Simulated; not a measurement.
# TiCs2Cl6, a composed functional: a self-consistent calculation at fixed positions

Program: an electronic-structure code (development build), plane waves with its own PAW datasets. The cell is strained, with displaced atoms. It was generated, and needn't be a real material.

## Input

Lengths are in Å, energies in eV and positions fractional. Keys for the starting density, mixing and convergence are left out.

```yaml
crystal:
  lattice:
    - [0.028072, 5.016482, 5.016374]
    - [5.147473, -0.055819, 5.100265]
    - [5.130843, 5.083744, -0.03919]
  atoms:
    - { symbol: Ti, position: [0.012362, 0.990741, 0.010726] }
    - { symbol: Cs, position: [0.253029, 0.23344, 0.277018] }
    - { symbol: Cs, position: [0.769192, 0.731966, 0.75493] }
    - { symbol: Cl, position: [0.753069, 0.229614, 0.223711] }
    - { symbol: Cl, position: [0.247592, 0.764497, 0.232935] }
    - { symbol: Cl, position: [0.255576, 0.774405, 0.758672] }
    - { symbol: Cl, position: [0.786944, 0.219389, 0.7669] }
    - { symbol: Cl, position: [0.23367, 0.229195, 0.742059] }
    - { symbol: Cl, position: [0.749827, 0.781386, 0.212112] }
kpoints:
  mp_grid: { grid: [3, 3, 3], shift: [0.0, 0.5, 0.5] }
magnetization:
  spin_polarized: false
scf:
  occupations: { method: fermi_dirac, width: 0.0174 }
  lower_state_search: "off"
hamiltonian:
  pseudopotentials: { kind: paw }
  xc: { exchange: rpbe, correlation: lyp }
basis:
  ecutwfc: 420
```

## Result

- Free energy: -20380.0243 eV per cell, -2264.4471 eV per atom (its zero depends on the PAW datasets)
- Energy extrapolated to zero smearing: -20380.0243 eV per cell
- Valence electrons: 72
- k-points at the start of the run: 14
- Spin: not polarised

Electrons near each atom are the smooth valence density's integral over a sphere (radii in Å: Ti 1.40, Cs 1.40, Cl 1.28). The spheres may overlap, only waves up to 11 Å⁻¹ are summed, and the values aren't ionic charges.

| Atom | Electrons |
|---|---|
| Ti 1 | 10.98 |
| Cs 2 | 6.71 |
| Cs 3 | 6.70 |
| Cl 4 | 6.26 |
| Cl 5 | 6.25 |
| Cl 6 | 6.25 |
| Cl 7 | 6.26 |
| Cl 8 | 6.26 |
| Cl 9 | 6.24 |

Long-wave Fourier components of the smooth valence density, as the integral over the cell of the density times exp(-iG·r), in electrons:

| h k l | d, Å | Re | Im |
|---|---|---|---|
| 0 1 0 | 5.942 | 15.3 | 0.55 |
| 0 0 1 | 5.916 | 12.8 | -0.26 |
| 1 1 1 | 5.855 | 15.7 | -0.56 |
| 1 0 0 | 5.812 | 12.6 | -0.91 |
| 0 1 1 | 5.125 | 9.25 | 1.15 |
| 1 0 1 | 5.077 | 9.09 | 4.23 |
| 1 1 0 | 5.077 | 9.08 | -1.92 |
| 0 1 -1 | 3.634 | 7.96 | 3.21 |
| 1 2 1 | 3.623 | 8.63 | -1.02 |
| 1 1 2 | 3.611 | 7.65 | -0.01 |
| 1 -1 0 | 3.603 | 7.65 | -0.33 |
| 1 0 -1 | 3.591 | 7.49 | 0.73 |
| 2 1 1 | 3.547 | 7.49 | -2.88 |
| 0 2 1 | 3.098 | 7.94 | 0.57 |

This state isn't known to be the ground state.
